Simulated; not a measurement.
# Ru2Na2O4, PBE with spin-orbit coupling: a self-consistent calculation at fixed positions

Program: an electronic-structure code (development build), plane waves with its own PAW datasets. The cell matches entry 4343904 of the Crystallography Open Database, at 0.987 times its volume per atom.

## Input

Lengths are in Å, energies in eV and positions fractional. Keys for the starting density, mixing and convergence are left out.

```yaml
crystal:
  lattice:
    - [0.0, 5.205876, 0.0]
    - [-1.502808, 0.867649, 5.474345]
    - [1.502808, 0.867649, 5.474345]
  atoms:
    - { symbol: Ru, position: [0.25, 0.25, 0.25], spin: 2, spin_axis: [-0.66026, -0.37031, -0.6534] }
    - { symbol: Ru, position: [0.75, 0.75, 0.75], spin: 2, spin_axis: [-0.66026, -0.37031, -0.6534] }
    - { symbol: Na, position: [0.0, 0.0, 0.0] }
    - { symbol: Na, position: [0.5, 0.5, 0.5] }
    - { symbol: O, position: [0.3825, 0.8525, 0.8525] }
    - { symbol: O, position: [0.8825, 0.3525, 0.3525] }
    - { symbol: O, position: [0.1175, 0.6475, 0.6475] }
    - { symbol: O, position: [0.6175, 0.1475, 0.1475] }
kpoints:
  mp_grid: { grid: [4, 6, 6], shift: [0.5, 0.5, 0.5] }
magnetization:
  noncollinear: true
  spin_orbit: true
scf:
  occupations: { method: fermi_dirac }
hamiltonian:
  pseudopotentials: { kind: paw_fr }
  xc: pbe
basis:
  ecutwfc: 420
```

## Result

- Free energy: -17001.8065 eV per cell, -2125.2258 eV per atom (its zero depends on the PAW datasets)
- Energy extrapolated to zero smearing: -17001.7293 eV per cell
- Valence electrons: 74
- k-points at the start of the run: 72
- Spin: spinor wavefunctions
- Total spin moment of the cell: about (-0.1, -1.9, -0.1) μB

Electrons near each atom are the smooth valence density's integral over a sphere (radii in Å: Ru 1.40, Na 1.40, O 0.95). The spheres may overlap, only waves up to 11 Å⁻¹ are summed, and the values aren't ionic charges. The spin moments are the program's own, under a smooth weight round each atom that overlaps its neighbours', so an atom can show some of a neighbour's spin and they needn't add up to the total.

| Atom | Electrons | Spin moment (x, y, z), μB |
|---|---|---|
| Ru 1 | 15.53 | -0.04, -0.73, -0.03 |
| Ru 2 | 15.53 | -0.04, -0.73, -0.03 |
| Na 3 | 8.50 | 0.00, 0.00, 0.00 |
| Na 4 | 8.50 | 0.00, 0.00, 0.00 |
| O 5 | 5.72 | -0.01, -0.14, -0.01 |
| O 6 | 5.72 | -0.01, -0.14, -0.01 |
| O 7 | 5.72 | -0.01, -0.14, -0.01 |
| O 8 | 5.72 | -0.01, -0.14, -0.01 |

Long-wave Fourier components of the smooth valence density, as its integral over the cell times exp(-iG·r), in electrons:

| h k l | d, Å | Re | Im |
|---|---|---|---|
| 0 1 1 | 5.474 | -17.1 | 0.00 |
| 0 2 2 | 2.737 | 16.0 | 0.00 |
| 1 0 1 | 2.571 | -2.56 | 0.00 |
| 1 1 0 | 2.571 | -2.56 | 0.00 |
| 2 0 0 | 2.571 | -2.56 | 0.00 |
| 1 0 -1 | 2.481 | 12.9 | 0.00 |
| 1 -1 0 | 2.481 | 12.9 | 0.00 |
| 2 1 1 | 2.481 | 12.9 | 0.00 |
| 1 1 2 | 2.198 | 37.5 | 0.00 |
| 1 2 1 | 2.198 | 37.5 | 0.00 |
| 2 -1 -1 | 2.198 | 37.5 | 0.00 |
| 2 2 2 | 2.040 | 4.20 | 0.00 |
| 1 -2 -1 | 2.040 | 4.20 | 0.00 |
| 1 -1 -2 | 2.040 | 4.20 | 0.00 |

This state isn't known to be the ground state.
